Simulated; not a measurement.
# F2Sb2O8, r2SCAN: a self-consistent calculation at fixed positions

Program: an electronic-structure code (development build), plane waves with its own PAW datasets. The cell is a known structure type with other elements put in, at an estimated volume. It was generated, and needn't be a real material.

## Input

Lengths are in Å, energies in eV and positions fractional. Keys for the starting density, mixing and convergence are left out.

```yaml
crystal:
  lattice:
    - [4.641023, 0.0, 0.0]
    - [0.0, 6.704022, 0.0]
    - [-0.318124, 0.0, 5.127798]
  atoms:
    - { symbol: F, position: [0.7172, 0.25, 0.1101] }
    - { symbol: F, position: [0.2828, 0.75, 0.8899] }
    - { symbol: Sb, position: [0.2067, 0.25, 0.6782] }
    - { symbol: Sb, position: [0.7933, 0.75, 0.3218] }
    - { symbol: O, position: [0.8348, 0.25, 0.819] }
    - { symbol: O, position: [0.1652, 0.75, 0.181] }
    - { symbol: O, position: [0.3699, 0.25, 0.0375] }
    - { symbol: O, position: [0.6301, 0.75, 0.9625] }
    - { symbol: O, position: [0.8069, 0.0625, 0.2847] }
    - { symbol: O, position: [0.1931, 0.5625, 0.7153] }
    - { symbol: O, position: [0.1931, 0.9375, 0.7153] }
    - { symbol: O, position: [0.8069, 0.4375, 0.2847] }
kpoints:
  mp_grid: { grid: [4, 3, 4], shift: [0.5, 0.5, 0.5] }
magnetization:
  spin_polarized: false
scf:
  occupations: { method: fermi_dirac, width: 0.0702 }
  lower_state_search: "off"
hamiltonian:
  pseudopotentials: { kind: paw }
  xc: r2scan
basis:
  ecutwfc: 500
```

## Result

- Free energy: -19126.9861 eV per cell, -1593.9155 eV per atom (its zero depends on the PAW datasets)
- Energy extrapolated to zero smearing: -19126.9733 eV per cell
- Valence electrons: 92
- k-points at the start of the run: 16
- Spin: not polarised

Electrons near each atom are the smooth valence density's integral over a sphere (radii in Å: F 0.96, Sb 1.40, O 0.95). The spheres may overlap, only waves up to 11 Å⁻¹ are summed, and the values aren't ionic charges.

| Atom | Electrons |
|---|---|
| F 1 | 6.65 |
| F 2 | 6.65 |
| Sb 3 | 13.37 |
| Sb 4 | 13.37 |
| O 5 | 5.60 |
| O 6 | 5.60 |
| O 7 | 5.55 |
| O 8 | 5.55 |
| O 9 | 5.51 |
| O 10 | 5.51 |
| O 11 | 5.51 |
| O 12 | 5.51 |

Long-wave Fourier components of the smooth valence density, as its integral over the cell times exp(-iG·r), in electrons:

| h k l | d, Å | Re | Im |
|---|---|---|---|
| 0 0 1 | 5.128 | 9.51 | 0.00 |
| 1 0 0 | 4.632 | 9.22 | 0.00 |
| 0 1 1 | 4.073 | 11.0 | 0.00 |
| 0 1 -1 | 4.073 | -11.0 | 0.00 |
| 1 1 0 | 3.811 | -0.39 | 0.00 |
| 1 -1 0 | 3.811 | 0.39 | 0.00 |
| 1 0 -1 | 3.548 | -41.8 | 0.00 |
| 0 2 0 | 3.352 | -34.6 | 0.00 |
| 1 0 1 | 3.336 | 21.4 | 0.00 |
| 1 1 -1 | 3.136 | 1.76 | 0.00 |
| 1 -1 -1 | 3.136 | -1.76 | 0.00 |
| 1 1 1 | 2.987 | 19.1 | 0.00 |
| 1 -1 1 | 2.987 | -19.1 | 0.00 |
| 0 2 1 | 2.806 | -14.2 | 0.00 |

This state isn't known to be the ground state.
